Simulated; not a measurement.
# BaNiY2O5, a composed functional: a self-consistent calculation at fixed positions

Program: an electronic-structure code (development build), plane waves with its own PAW datasets. The cell is a known structure type with other elements put in, at an estimated volume. It was generated, and needn't be a real material.

## Input

Lengths are in Å, energies in eV and positions fractional. Keys for the starting density, mixing and convergence are left out.

```yaml
crystal:
  lattice:
    - [0.0, 5.819672, 0.0]
    - [3.742689, 0.0, 0.0]
    - [1.871344, 2.909836, -5.709897]
  atoms:
    - { symbol: Ba, position: [0.0, 0.0, 0.0] }
    - { symbol: Ni, position: [0.5, 0.5, 0.0] }
    - { symbol: "Y", position: [0.7026, 0.2026, 0.5948] }
    - { symbol: "Y", position: [0.2974, 0.7974, 0.4052] }
    - { symbol: O, position: [0.115, 0.356, 0.288] }
    - { symbol: O, position: [0.597, 0.356, 0.288] }
    - { symbol: O, position: [0.885, 0.644, 0.712] }
    - { symbol: O, position: [0.403, 0.644, 0.712] }
    - { symbol: O, position: [0.5, 0.0, 0.0] }
kpoints:
  mp_grid: { grid: [2, 3, 2], shift: [0, 0, 0] }
magnetization:
  spin_polarized: false
scf:
  occupations: { method: cold, width: 0.215 }
hamiltonian:
  pseudopotentials: { kind: paw }
  xc: { exchange: pbe, correlation: pbe, exx: { coeff: 0.245 } }
basis:
  ecutwfc: 420
```

## Result

The hybrid ran on the mesh above. Its free energy and density were then corrected to a 4×5×3 mesh, by adding the change that a PBE run showed between the two meshes.

- Free energy: -22341.3612 eV per cell, -2482.3735 eV per atom (its zero depends on the PAW datasets)
- Valence electrons: 80
- k-points at the start of the run: 6
- Spin: not polarised

Electrons near each atom are the smooth valence density's integral over a sphere (radii in Å: Ba 1.40, Ni 1.38, Y 1.40, O 0.95). The spheres may overlap, only waves up to 11 Å⁻¹ are summed, and the values aren't ionic charges.

| Atom | Electrons |
|---|---|
| Ba 1 | 7.34 |
| Ni 2 | 18.12 |
| Y 3 | 8.91 |
| Y 4 | 8.91 |
| O 5 | 5.70 |
| O 6 | 5.70 |
| O 7 | 5.70 |
| O 8 | 5.70 |
| O 9 | 5.83 |

Long-wave Fourier components of the smooth valence density, as its integral over the cell times exp(-iG·r), in electrons:

| h k l | d, Å | Re | Im |
|---|---|---|---|
| 0 0 1 | 5.710 | 9.69 | 0.00 |
| 1 0 0 | 5.185 | -20.6 | 0.00 |
| 1 0 1 | 5.185 | -20.6 | 0.00 |
| 0 1 0 | 3.557 | -13.9 | 0.00 |
| 0 1 1 | 3.557 | -13.9 | 0.00 |
| 1 0 -1 | 3.186 | -4.98 | 0.00 |
| 1 0 2 | 3.186 | -4.98 | 0.00 |
| 1 1 1 | 3.148 | 2.72 | 0.00 |
| 1 -1 0 | 3.148 | 2.72 | 0.00 |
| 2 0 1 | 2.910 | 13.1 | 0.00 |
| 0 0 2 | 2.855 | 8.63 | 0.00 |
| 1 1 0 | 2.757 | 19.3 | 0.00 |
| 1 1 2 | 2.757 | 19.3 | 0.00 |
| 1 -1 1 | 2.757 | 19.3 | 0.00 |

This state isn't known to be the ground state.
